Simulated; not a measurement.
# Ca3NP, r2SCAN: a self-consistent calculation at fixed positions

Program: an electronic-structure code (development build), plane waves with its own PAW datasets. The cell matches entry 1527232 of the Crystallography Open Database, at 0.979 times its volume per atom.

## Input

Lengths are in Å, energies in eV and positions fractional. Keys for the starting density, mixing and convergence are left out.

```yaml
crystal:
  lattice:
    - [4.696695, 0.0, 0.0]
    - [0.0, 4.696695, 0.0]
    - [0.0, 0.0, 4.696695]
  atoms:
    - { symbol: Ca, position: [0.0, 0.5, 0.5] }
    - { symbol: Ca, position: [0.5, 0.0, 0.5] }
    - { symbol: Ca, position: [0.5, 0.5, 0.0] }
    - { symbol: "N", position: [0.5, 0.5, 0.5] }
    - { symbol: P, position: [0.0, 0.0, 0.0] }
kpoints:
  mp_grid: { grid: [4, 4, 4], shift: [0.0, 0.0, 0.0] }
magnetization:
  spin_polarized: false
scf:
  occupations: { method: fermi_dirac, width: 0.011 }
  lower_state_search: "off"
hamiltonian:
  pseudopotentials: { kind: paw }
  xc: r2scan
basis:
  ecutwfc: 500
```

## Result

- Free energy: -6615.0847 eV per cell, -1323.0169 eV per atom (its zero depends on the PAW datasets)
- Energy extrapolated to zero smearing: -6615.0847 eV per cell
- Valence electrons: 40
- k-points at the start of the run: 10
- Spin: not polarised

Electrons near each atom are the smooth valence density's integral over a sphere (radii in Å: Ca 1.40, N 1.02, P 1.39). The spheres may overlap, only waves up to 11 Å⁻¹ are summed, and the values aren't ionic charges.

| Atom | Electrons |
|---|---|
| Ca 1 | 8.58 |
| Ca 2 | 8.58 |
| Ca 3 | 8.58 |
| N 4 | 4.89 |
| P 5 | 4.34 |

Long-wave Fourier components of the smooth valence density, as its integral over the cell times exp(-iG·r), in electrons:

| h k l | d, Å | Re | Im |
|---|---|---|---|
| 0 0 1 | 4.697 | -8.63 | 0.00 |
| 0 1 0 | 4.697 | -8.63 | 0.00 |
| 1 0 0 | 4.697 | -8.63 | 0.00 |
| 0 1 1 | 3.321 | 0.17 | 0.00 |
| 0 1 -1 | 3.321 | 0.17 | 0.00 |
| 1 0 1 | 3.321 | 0.17 | 0.00 |
| 1 0 -1 | 3.321 | 0.17 | 0.00 |
| 1 1 0 | 3.321 | 0.17 | 0.00 |
| 1 -1 0 | 3.321 | 0.17 | 0.00 |
| 1 1 1 | 2.712 | 13.6 | 0.00 |
| 1 1 -1 | 2.712 | 13.6 | 0.00 |
| 1 -1 1 | 2.712 | 13.6 | 0.00 |
| 1 -1 -1 | 2.712 | 13.6 | 0.00 |
| 0 0 2 | 2.348 | 16.8 | 0.00 |

This state isn't known to be the ground state.
